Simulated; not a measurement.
# Ir6Zr2B8, RPBE: a self-consistent calculation at fixed positions

Program: an electronic-structure code (development build), plane waves with its own PAW datasets. The cell is a known structure type with other elements put in, at an estimated volume. It was generated, and needn't be a real material.

## Input

Lengths are in Å, energies in eV and positions fractional. Keys for the starting density, mixing and convergence are left out.

```yaml
crystal:
  lattice:
    - [7.566767, 0.0, 0.0]
    - [-3.783384, 6.553013, 0.0]
    - [0.0, 0.0, 3.49567]
  atoms:
    - { symbol: Ir, position: [0.0734, 0.3285, 0.25] }
    - { symbol: Ir, position: [0.7449, 0.0734, 0.75] }
    - { symbol: Ir, position: [0.6715, 0.7449, 0.25] }
    - { symbol: Ir, position: [0.9266, 0.6715, 0.75] }
    - { symbol: Ir, position: [0.2551, 0.9266, 0.25] }
    - { symbol: Ir, position: [0.3285, 0.2551, 0.75] }
    - { symbol: Zr, position: [0.3333, 0.6667, 0.75] }
    - { symbol: Zr, position: [0.6666, 0.3333, 0.25] }
    - { symbol: B, position: [0.0, 0.0, 0.0] }
    - { symbol: B, position: [0.0, 0.0, 0.5] }
    - { symbol: B, position: [0.395, 0.439, 0.25] }
    - { symbol: B, position: [0.956, 0.395, 0.75] }
    - { symbol: B, position: [0.561, 0.956, 0.25] }
    - { symbol: B, position: [0.605, 0.561, 0.75] }
    - { symbol: B, position: [0.044, 0.605, 0.25] }
    - { symbol: B, position: [0.439, 0.044, 0.75] }
kpoints:
  mp_grid: { grid: [3, 3, 5], shift: [0.0, 0.0, 0.5] }
magnetization:
  spin_polarized: false
scf:
  occupations: { method: fermi_dirac, width: 0.022 }
  lower_state_search: "off"
hamiltonian:
  pseudopotentials: { kind: paw }
  xc: rpbe
basis:
  ecutwfc: 420
```

## Result

- Free energy: -81338.0087 eV per cell, -5083.6255 eV per atom (its zero depends on the PAW datasets)
- Energy extrapolated to zero smearing: -81338.0057 eV per cell
- Valence electrons: 150
- k-points at the start of the run: 15
- Spin: not polarised

Electrons near each atom are the smooth valence density's integral over a sphere (radii in Å: Ir 1.40, Zr 1.40, B 1.15). The spheres may overlap, only waves up to 11 Å⁻¹ are summed, and the values aren't ionic charges.

| Atom | Electrons |
|---|---|
| Ir 1 | 16.49 |
| Ir 2 | 16.49 |
| Ir 3 | 16.49 |
| Ir 4 | 16.49 |
| Ir 5 | 16.49 |
| Ir 6 | 16.49 |
| Zr 7 | 10.25 |
| Zr 8 | 10.25 |
| B 9 | 3.14 |
| B 10 | 3.14 |
| B 11 | 3.27 |
| B 12 | 3.27 |
| B 13 | 3.27 |
| B 14 | 3.27 |
| B 15 | 3.27 |
| B 16 | 3.27 |

Long-wave Fourier components of the smooth valence density, as its integral over the cell times exp(-iG·r), in electrons:

| h k l | d, Å | Re | Im |
|---|---|---|---|
| 0 1 0 | 6.553 | 2.82 | 0.00 |
| 1 -1 0 | 6.553 | 2.82 | 0.00 |
| 1 0 0 | 6.553 | 2.82 | 0.00 |
| 1 -2 0 | 3.783 | -15.7 | 0.00 |
| 1 1 0 | 3.783 | -15.7 | 0.00 |
| 2 -1 0 | 3.783 | -15.7 | 0.01 |
| 0 2 0 | 3.276 | -18.1 | 0.00 |
| 2 -2 0 | 3.276 | -18.1 | 0.00 |
| 2 0 0 | 3.276 | -18.1 | 0.00 |
| 0 1 1 | 3.084 | 2.47 | 0.00 |
| 0 1 -1 | 3.084 | -2.47 | 0.00 |
| 1 -1 1 | 3.084 | 2.47 | 0.00 |
| 1 -1 -1 | 3.084 | -2.47 | 0.00 |
| 1 0 1 | 3.084 | -2.47 | 0.00 |

This state isn't known to be the ground state.
